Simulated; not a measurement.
# MnO6MoBa2, r2SCAN +U: a self-consistent calculation at fixed positions

Program: an electronic-structure code (development build), plane waves with its own PAW datasets. The cell matches entry 1533568 of the Crystallography Open Database, at 0.970 times its volume per atom.

## Input

Lengths are in Å, energies in eV and positions fractional. Keys for the starting density, mixing and convergence are left out.

```yaml
crystal:
  lattice:
    - [0.0, 4.0422455, 4.0422455]
    - [4.0422455, 0.0, 4.0422455]
    - [4.0422455, 4.0422455, 0.0]
  atoms:
    - { symbol: Mn, position: [0.0, 0.0, 0.0] }
    - { symbol: O, position: [0.7357, 0.2643, 0.2643] }
    - { symbol: O, position: [0.2643, 0.7357, 0.2643] }
    - { symbol: O, position: [0.2643, 0.7357, 0.7357] }
    - { symbol: O, position: [0.7357, 0.2643, 0.7357] }
    - { symbol: O, position: [0.2643, 0.2643, 0.7357] }
    - { symbol: O, position: [0.7357, 0.7357, 0.2643] }
    - { symbol: Mo, position: [0.5, 0.5, 0.5] }
    - { symbol: Ba, position: [0.25, 0.25, 0.25] }
    - { symbol: Ba, position: [0.75, 0.75, 0.75] }
kpoints:
  mp_grid: { grid: [4, 4, 4], shift: [0.0, 0.0, 0.0] }
magnetization:
  spin_polarized: true
scf:
  occupations: { method: fermi_dirac }
hamiltonian:
  pseudopotentials: { kind: paw }
  xc: r2scan
  hubbard:
    projectors: all-electron-ortho-atomic
    sites: [{ species: Mn, l: d, u: 4.84, j: 0.65 }]
basis:
  ecutwfc: 500
```

## Result

- Free energy: -24222.4107 eV per cell, -2422.2411 eV per atom (its zero depends on the PAW datasets)
- Energy extrapolated to zero smearing: -24222.4105 eV per cell
- Valence electrons: 85
- k-points at the start of the run: 36 (the crystal's symmetry wasn't imposed)
- Spin: collinear
- Total spin moment of the cell: about 5.0 μB

Electrons near each atom are the smooth valence density's integral over a sphere (radii in Å: Mn 1.40, O 0.95, Mo 1.40, Ba 1.40). The spheres may overlap, only waves up to 11 Å⁻¹ are summed, and the values aren't ionic charges. The spin moments are the program's own, from other spheres that don't overlap.

| Atom | Electrons | Spin moment, μB |
|---|---|---|
| Mn 1 | 14.29 | 4.23 |
| O 2 | 5.78 | 0.02 |
| O 3 | 5.78 | 0.02 |
| O 4 | 5.78 | 0.02 |
| O 5 | 5.78 | 0.02 |
| O 6 | 5.78 | 0.02 |
| O 7 | 5.78 | 0.02 |
| Mo 8 | 13.90 | 0.05 |
| Ba 9 | 7.41 | 0.00 |
| Ba 10 | 7.41 | 0.00 |

Eigenvalues of the Hubbard occupation matrices (spin up; spin down):

- Mn 1 3d: 0.99 0.99 0.99 0.99 0.99; 0.03 0.03 0.03 0.09 0.09

Long-wave Fourier components of the smooth valence density, as its integral over the cell times exp(-iG·r), in electrons:

| h k l | d, Å | Re | Im |
|---|---|---|---|
| 0 0 1 | 4.668 | -0.79 | 0.00 |
| 0 1 0 | 4.668 | -0.79 | 0.00 |
| 1 0 0 | 4.668 | -0.79 | 0.00 |
| 1 1 1 | 4.668 | -0.79 | 0.00 |
| 0 1 1 | 4.042 | 21.4 | 0.00 |
| 1 0 1 | 4.042 | 21.4 | 0.00 |
| 1 1 0 | 4.042 | 21.4 | 0.00 |
| 0 1 -1 | 2.858 | 14.8 | 0.00 |
| 1 0 -1 | 2.858 | 14.8 | 0.00 |
| 1 1 2 | 2.858 | 14.8 | 0.00 |
| 1 2 1 | 2.858 | 14.8 | 0.00 |
| 1 -1 0 | 2.858 | 14.8 | 0.00 |
| 2 1 1 | 2.858 | 14.8 | 0.00 |
| 0 1 2 | 2.438 | 3.87 | 0.00 |

This state isn't known to be the ground state.
